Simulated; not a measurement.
# La2C4B, BLYP: a self-consistent calculation at fixed positions

Program: an electronic-structure code (development build), plane waves with its own PAW datasets. The cell is a crystal's, with a point defect. It was generated, and needn't be a real material.

## Input

Lengths are in Å, energies in eV and positions fractional. Keys for the starting density, mixing and convergence are left out.

```yaml
crystal:
  lattice:
    - [-2.061781, 2.063598, 3.433236]
    - [4.185712, -0.004964, 0.040175]
    - [2.051853, 6.251042, -3.475244]
  atoms:
    - { symbol: La, position: [0.992031, 0.983506, 0.000171] }
    - { symbol: La, position: [0.494343, 0.975119, 0.493924] }
    - { symbol: C, position: [0.100856, 0.385041, 0.299654] }
    - { symbol: C, position: [0.614192, 0.353815, 0.781596] }
    - { symbol: C, position: [0.404266, 0.545176, 0.213162] }
    - { symbol: C, position: [0.860818, 0.59489, 0.694336] }
    - { symbol: B, position: [0.583053, 0.331829, 0.051722] }
kpoints:
  mp_grid: { grid: [5, 5, 3], shift: [0.0, 0.5, 0.0] }
magnetization:
  spin_polarized: false
scf:
  occupations: { method: fermi_dirac, width: 0.0214 }
  lower_state_search: "off"
hamiltonian:
  pseudopotentials: { kind: paw }
  xc: blyp
basis:
  ecutwfc: 420
```

## Result

- Free energy: -13699.0052 eV per cell, -1957.0007 eV per atom (its zero depends on the PAW datasets)
- Energy extrapolated to zero smearing: -13699.0033 eV per cell
- Valence electrons: 41
- k-points at the start of the run: 38
- Spin: not polarised

Electrons near each atom are the smooth valence density's integral over a sphere (radii in Å: La 1.40, C 1.06, B 1.15). The spheres may overlap, only waves up to 11 Å⁻¹ are summed, and the values aren't ionic charges.

| Atom | Electrons |
|---|---|
| La 1 | 8.34 |
| La 2 | 8.09 |
| C 3 | 3.99 |
| C 4 | 4.40 |
| C 5 | 4.01 |
| C 6 | 4.37 |
| B 7 | 2.64 |

Long-wave Fourier components of the smooth valence density, as its integral over the cell times exp(-iG·r), in electrons:

| h k l | d, Å | Re | Im |
|---|---|---|---|
| 0 0 1 | 7.161 | 1.75 | -1.27 |
| 1 0 0 | 4.020 | -1.91 | 1.95 |
| 0 1 1 | 3.618 | -0.98 | -1.15 |
| 0 1 0 | 3.613 | 0.83 | -1.90 |
| 1 -1 0 | 3.592 | 0.77 | -2.24 |
| 0 0 2 | 3.580 | 2.42 | -1.08 |
| 1 -1 -1 | 3.552 | 1.40 | -1.16 |
| 1 0 1 | 3.549 | 0.08 | 1.45 |
| 1 0 -1 | 3.463 | 12.5 | 0.61 |
| 1 -1 1 | 2.953 | 16.5 | -3.07 |
| 0 1 2 | 2.946 | 15.5 | 2.78 |
| 0 1 -1 | 2.938 | 0.56 | -2.20 |
| 1 -1 -2 | 2.886 | 1.58 | 0.79 |
| 1 0 2 | 2.712 | 1.00 | 0.65 |

This state isn't known to be the ground state.
